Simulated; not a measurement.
# Ag8Na4, r2SCAN: a self-consistent calculation at fixed positions

Program: an electronic-structure code (development build), plane waves with its own PAW datasets. The cell is a slab in vacuum. It was generated, and needn't be a real material.

## Input

Lengths are in Å, energies in eV and positions fractional. Keys for the starting density, mixing and convergence are left out.

```yaml
crystal:
  lattice:
    - [5.637006, 0.0, 0.0]
    - [0.039618, 5.640523, 0.0]
    - [0.0, 0.0, 17.68424]
  atoms:
    - { symbol: Ag, position: [0.651038, 0.570748, 0.0371] }
    - { symbol: Ag, position: [0.145346, 0.043369, 0.251882] }
    - { symbol: Ag, position: [0.190164, 0.534664, 0.025715] }
    - { symbol: Ag, position: [0.700373, 0.110071, 0.261841] }
    - { symbol: Ag, position: [0.935991, 0.237711, 0.159659] }
    - { symbol: Ag, position: [0.439535, 0.783147, 0.350557] }
    - { symbol: Ag, position: [0.864908, 0.828045, 0.141268] }
    - { symbol: Ag, position: [0.424586, 0.378741, 0.381288] }
    - { symbol: Na, position: [0.476687, 0.571287, 0.20153] }
    - { symbol: Na, position: [0.913902, 0.101378, 0.420164] }
    - { symbol: Na, position: [0.416192, 0.030971, 0.100594] }
    - { symbol: Na, position: [0.92803, 0.626075, 0.292376] }
kpoints:
  mp_grid: { grid: [3, 3, 1], shift: [0.5, 0.5, 0.0] }
magnetization:
  spin_polarized: false
scf:
  occupations: { method: fermi_dirac }
  lower_state_search: "off"
hamiltonian:
  pseudopotentials: { kind: paw }
  xc: r2scan
basis:
  ecutwfc: 500
```

## Result

- Free energy: -66780.3027 eV per cell, -5565.0252 eV per atom (its zero depends on the PAW datasets)
- Energy extrapolated to zero smearing: -66780.2428 eV per cell
- Valence electrons: 188
- k-points at the start of the run: 5
- Spin: not polarised

Electrons near each atom are the smooth valence density's integral over a sphere (radii in Å: Ag 1.40, Na 1.40). The spheres may overlap, only waves up to 11 Å⁻¹ are summed, and the values aren't ionic charges.

| Atom | Electrons |
|---|---|
| Ag 1 | 18.03 |
| Ag 2 | 18.34 |
| Ag 3 | 17.96 |
| Ag 4 | 18.28 |
| Ag 5 | 18.50 |
| Ag 6 | 18.17 |
| Ag 7 | 18.25 |
| Ag 8 | 18.10 |
| Na 9 | 8.31 |
| Na 10 | 8.18 |
| Na 11 | 8.28 |
| Na 12 | 8.35 |

Long-wave Fourier components of the smooth valence density, as its integral over the cell times exp(-iG·r), in electrons:

| h k l | d, Å | Re | Im |
|---|---|---|---|
| 0 0 1 | 17.684 | 32.0 | -130 |
| 0 0 2 | 8.842 | -25.3 | -11.0 |
| 0 0 3 | 5.895 | 23.4 | -19.2 |
| 0 1 0 | 5.641 | -0.59 | 1.49 |
| 1 0 0 | 5.637 | -3.46 | 8.35 |
| 0 1 1 | 5.374 | -23.6 | -7.00 |
| 0 1 -1 | 5.374 | -14.6 | 32.7 |
| 1 0 1 | 5.371 | 26.5 | 8.08 |
| 1 0 -1 | 5.371 | 6.19 | 10.8 |
| 0 1 2 | 4.755 | -40.6 | 7.76 |
| 0 1 -2 | 4.755 | -46.3 | 15.8 |
| 1 0 2 | 4.753 | 9.12 | -40.3 |
| 1 0 -2 | 4.753 | -31.1 | 20.5 |
| 0 0 4 | 4.421 | -3.53 | -12.7 |

This state isn't known to be the ground state.
